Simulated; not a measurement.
# ZnSO6La2, r2SCAN: a self-consistent calculation at fixed positions

Program: an electronic-structure code (development build), plane waves with its own PAW datasets. The cell is a known structure type with other elements put in, at an estimated volume, with no exact symmetry. It was generated, and needn't be a real material.

## Input

Lengths are in Å, energies in eV and positions fractional. Keys for the starting density, mixing and convergence are left out.

```yaml
crystal:
  lattice:
    - [-0.02185874, 4.17782301, 4.10381717]
    - [4.14895223, -0.00321157, 4.08517]
    - [4.13470454, 4.14492815, 0.01103511]
  atoms:
    - { symbol: Zn, position: [0.506392, 0.486496, 0.50209] }
    - { symbol: S, position: [0.0031, 0.994964, 0.001803] }
    - { symbol: O, position: [0.729126, 0.271378, 0.27539] }
    - { symbol: O, position: [0.277155, 0.736447, 0.27153] }
    - { symbol: O, position: [0.275574, 0.727645, 0.723619] }
    - { symbol: O, position: [0.727719, 0.283154, 0.723382] }
    - { symbol: O, position: [0.268289, 0.284783, 0.724706] }
    - { symbol: O, position: [0.725718, 0.71413, 0.285971] }
    - { symbol: La, position: [0.249595, 0.241838, 0.254588] }
    - { symbol: La, position: [0.732064, 0.741383, 0.758374] }
kpoints:
  mp_grid: { grid: [4, 4, 4], shift: [0.0, 0.5, 0.5] }
magnetization:
  spin_polarized: false
scf:
  occupations: { method: cold, width: 0.1466 }
  lower_state_search: "off"
hamiltonian:
  pseudopotentials: { kind: paw }
  xc: r2scan
basis:
  ecutwfc: 500
```

## Result

- Free energy: -20173.3335 eV per cell, -2017.3333 eV per atom (its zero depends on the PAW datasets)
- Energy extrapolated to zero smearing: -20173.3314 eV per cell
- Valence electrons: 76
- k-points at the start of the run: 32
- Spin: not polarised

Electrons near each atom are the smooth valence density's integral over a sphere (radii in Å: Zn 1.40, S 1.32, O 0.95, La 1.40). The spheres may overlap, only waves up to 11 Å⁻¹ are summed, and the values aren't ionic charges.

| Atom | Electrons |
|---|---|
| Zn 1 | 13.39 |
| S 2 | 4.79 |
| O 3 | 5.61 |
| O 4 | 5.58 |
| O 5 | 5.57 |
| O 6 | 5.60 |
| O 7 | 5.62 |
| O 8 | 5.60 |
| La 9 | 7.89 |
| La 10 | 7.90 |

Long-wave Fourier components of the smooth valence density, as its integral over the cell times exp(-iG·r), in electrons:

| h k l | d, Å | Re | Im |
|---|---|---|---|
| 1 0 0 | 4.802 | -11.5 | 0.32 |
| 0 1 0 | 4.773 | -11.4 | -0.65 |
| 1 1 1 | 4.769 | -10.5 | -0.13 |
| 0 0 1 | 4.752 | -11.3 | 0.12 |
| 1 0 1 | 4.163 | 12.2 | -1.12 |
| 0 1 1 | 4.153 | 12.2 | -0.25 |
| 1 1 0 | 4.089 | 12.4 | -2.00 |
| 1 -1 0 | 2.953 | 9.89 | -1.23 |
| 2 1 1 | 2.928 | 9.84 | 1.25 |
| 1 1 2 | 2.927 | 9.94 | 0.40 |
| 1 0 -1 | 2.916 | 9.87 | -0.06 |
| 1 2 1 | 2.911 | 9.84 | 1.00 |
| 0 1 -1 | 2.907 | 10.1 | 1.98 |
| 2 0 1 | 2.517 | -3.37 | 0.64 |

This state isn't known to be the ground state.
